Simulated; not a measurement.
# NaO2Ru, r2SCAN: a self-consistent calculation at fixed positions

Program: an electronic-structure code (development build), plane waves with its own PAW datasets. The cell is a known structure type with other elements put in, then strained and with its atoms displaced. It was generated, and needn't be a real material.

## Input

Lengths are in Å, energies in eV and positions fractional. Keys for the starting density, mixing and convergence are left out.

```yaml
crystal:
  lattice:
    - [3.089444, 0.018651, -0.001126]
    - [-1.528569, 2.658051, 0.004302]
    - [-0.01265, -1.771033, 5.079877]
  atoms:
    - { symbol: Na, position: [0.039245, 0.977876, 0.017068] }
    - { symbol: O, position: [0.172296, 0.476984, 0.718193] }
    - { symbol: O, position: [0.743795, 0.601173, 0.309906] }
    - { symbol: Ru, position: [0.461478, 0.936678, 0.468264] }
kpoints:
  mp_grid: { grid: [7, 7, 4], shift: [0.0, 0.0, 0.5] }
magnetization:
  spin_polarized: false
scf:
  occupations: { method: fermi_dirac }
  lower_state_search: "off"
hamiltonian:
  pseudopotentials: { kind: paw }
  xc: r2scan
basis:
  ecutwfc: 500
```

## Result

- Free energy: -8514.5297 eV per cell, -2128.6324 eV per atom (its zero depends on the PAW datasets)
- Energy extrapolated to zero smearing: -8514.4651 eV per cell
- Valence electrons: 37
- k-points at the start of the run: 98
- Spin: not polarised

Electrons near each atom are the smooth valence density's integral over a sphere (radii in Å: Na 1.40, O 0.95, Ru 1.40). The spheres may overlap, only waves up to 11 Å⁻¹ are summed, and the values aren't ionic charges.

| Atom | Electrons |
|---|---|
| Na 1 | 8.74 |
| O 2 | 5.68 |
| O 3 | 5.96 |
| Ru 4 | 15.98 |

Long-wave Fourier components of the smooth valence density, as the integral over the cell of the density times exp(-iG·r), in electrons:

| h k l | d, Å | Re | Im |
|---|---|---|---|
| 0 0 1 | 5.082 | -8.09 | -3.09 |
| 1 0 0 | 2.647 | -0.41 | -3.17 |
| 0 1 -1 | 2.626 | -2.99 | 0.05 |
| 1 -1 0 | 2.621 | -1.37 | -0.42 |
| 0 0 2 | 2.541 | 6.85 | 3.03 |
| 1 0 -1 | 2.534 | 6.89 | -3.28 |
| 0 1 0 | 2.520 | 6.44 | 5.79 |
| 1 -1 1 | 2.509 | 6.38 | -5.74 |
| 1 0 1 | 2.197 | 17.3 | 1.96 |
| 1 -1 -1 | 2.183 | 16.8 | -0.46 |
| 0 1 -2 | 2.182 | 18.6 | 1.47 |
| 1 0 -2 | 2.015 | 1.33 | 1.64 |
| 0 1 1 | 2.010 | 4.09 | -4.38 |
| 1 -1 2 | 2.002 | 0.93 | -3.62 |

This state isn't known to be the ground state.
